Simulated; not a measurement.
# Ge4Ag8S15Ba4, r2SCAN: a self-consistent calculation at fixed positions

Program: an electronic-structure code (development build), plane waves with its own PAW datasets. The cell is a crystal's, with a point defect. It was generated, and needn't be a real material.

## Input

Lengths are in Å, energies in eV and positions fractional. Keys for the starting density, mixing and convergence are left out.

```yaml
crystal:
  lattice:
    - [-6.545451, 0.087466, 8.528585]
    - [6.904441, -0.220238, 8.834333]
    - [-0.153852, 6.475263, -0.05654]
  atoms:
    - { symbol: Ge, position: [0.251346, 0.244119, 0.993225] }
    - { symbol: Ge, position: [0.253941, 0.745147, 0.503227] }
    - { symbol: Ge, position: [0.753261, 0.249215, 0.504413] }
    - { symbol: Ge, position: [0.737706, 0.751586, 0.005375] }
    - { symbol: Ag, position: [0.127966, 0.122077, 0.505029] }
    - { symbol: Ag, position: [0.124105, 0.621261, 0.003812] }
    - { symbol: Ag, position: [0.632692, 0.124203, 0.995691] }
    - { symbol: Ag, position: [0.628736, 0.624327, 0.503285] }
    - { symbol: Ag, position: [0.375983, 0.375973, 0.497421] }
    - { symbol: Ag, position: [0.371966, 0.871186, 0.994909] }
    - { symbol: Ag, position: [0.875399, 0.378309, 0.994414] }
    - { symbol: Ag, position: [0.880455, 0.867854, 0.508905] }
    - { symbol: S, position: [0.081669, 0.264035, 0.18313] }
    - { symbol: S, position: [0.073371, 0.768036, 0.690983] }
    - { symbol: S, position: [0.572227, 0.271932, 0.693179] }
    - { symbol: S, position: [0.577881, 0.766228, 0.189065] }
    - { symbol: S, position: [0.233976, 0.421409, 0.812466] }
    - { symbol: S, position: [0.237586, 0.918757, 0.307311] }
    - { symbol: S, position: [0.732893, 0.416934, 0.32024] }
    - { symbol: S, position: [0.727888, 0.921227, 0.818839] }
    - { symbol: S, position: [0.263213, 0.580879, 0.317713] }
    - { symbol: S, position: [0.762851, 0.077671, 0.317937] }
    - { symbol: S, position: [0.767238, 0.57959, 0.806467] }
    - { symbol: S, position: [0.427688, 0.229135, 0.189659] }
    - { symbol: S, position: [0.422509, 0.731057, 0.683585] }
    - { symbol: S, position: [0.9253, 0.237391, 0.691319] }
    - { symbol: S, position: [0.921747, 0.735258, 0.195841] }
    - { symbol: Ba, position: [0.003374, 0.999866, 0.011854] }
    - { symbol: Ba, position: [0.007824, 0.502786, 0.49547] }
    - { symbol: Ba, position: [0.499758, 0.999969, 0.498165] }
    - { symbol: Ba, position: [0.497724, 0.500076, 0.001693] }
kpoints:
  mp_grid: { grid: [2, 2, 3], shift: [0.0, 0.0, 0.0] }
magnetization:
  spin_polarized: false
scf:
  occupations: { method: gaussian, width: 0.1229 }
  lower_state_search: "off"
hamiltonian:
  pseudopotentials: { kind: paw }
  xc: r2scan
total_charge: 1
basis:
  ecutwfc: 500
```

## Result

- Free energy: -115521.9646 eV per cell, -3726.5150 eV per atom (its zero depends on the PAW datasets)
- Energy extrapolated to zero smearing: -115521.9308 eV per cell
- Valence electrons: 337
- k-points at the start of the run: 8
- Spin: not polarised

Electrons near each atom are the smooth valence density's integral over a sphere (radii in Å: Ge 1.40, Ag 1.40, S 1.32, Ba 1.40). The spheres may overlap, only waves up to 11 Å⁻¹ are summed, and the values aren't ionic charges.

| Atom | Electrons |
|---|---|
| Ge 1 | 13.10 |
| Ge 2 | 13.43 |
| Ge 3 | 13.36 |
| Ge 4 | 13.45 |
| Ag 5 | 17.96 |
| Ag 6 | 18.05 |
| Ag 7 | 18.08 |
| Ag 8 | 18.09 |
| Ag 9 | 18.06 |
| Ag 10 | 18.04 |
| Ag 11 | 18.06 |
| Ag 12 | 18.10 |
| S 13 | 5.44 |
| S 14 | 5.43 |
| S 15 | 5.41 |
| S 16 | 5.58 |
| S 17 | 5.39 |
| S 18 | 5.39 |
| S 19 | 5.40 |
| S 20 | 5.41 |
| S 21 | 5.49 |
| S 22 | 5.41 |
| S 23 | 5.42 |
| S 24 | 5.39 |
| S 25 | 5.49 |
| S 26 | 5.45 |
| S 27 | 5.40 |
| Ba 28 | 7.30 |
| Ba 29 | 7.31 |
| Ba 30 | 7.29 |
| Ba 31 | 7.31 |

Long-wave Fourier components of the smooth valence density, as its integral over the cell times exp(-iG·r), in electrons:

| h k l | d, Å | Re | Im |
|---|---|---|---|
| 0 1 0 | 10.847 | -6.05 | 4.07 |
| 1 0 0 | 10.406 | 0.33 | 4.87 |
| 1 1 0 | 8.674 | 2.92 | 3.91 |
| 1 -1 0 | 6.715 | -2.11 | 4.71 |
| 0 0 1 | 6.470 | -2.22 | -1.98 |
| 0 1 -1 | 5.674 | 0.68 | 3.43 |
| 1 0 1 | 5.562 | -5.10 | 2.76 |
| 0 1 1 | 5.446 | -1.07 | -3.70 |
| 1 0 -1 | 5.429 | 4.55 | 1.51 |
| 0 2 0 | 5.423 | -40.2 | 2.47 |
| 1 2 0 | 5.396 | 4.58 | 0.50 |
| 2 1 0 | 5.231 | 2.71 | -2.71 |
| 1 1 -1 | 5.223 | -33.5 | -2.40 |
| 2 0 0 | 5.203 | -33.9 | -2.73 |

This state isn't known to be the ground state.
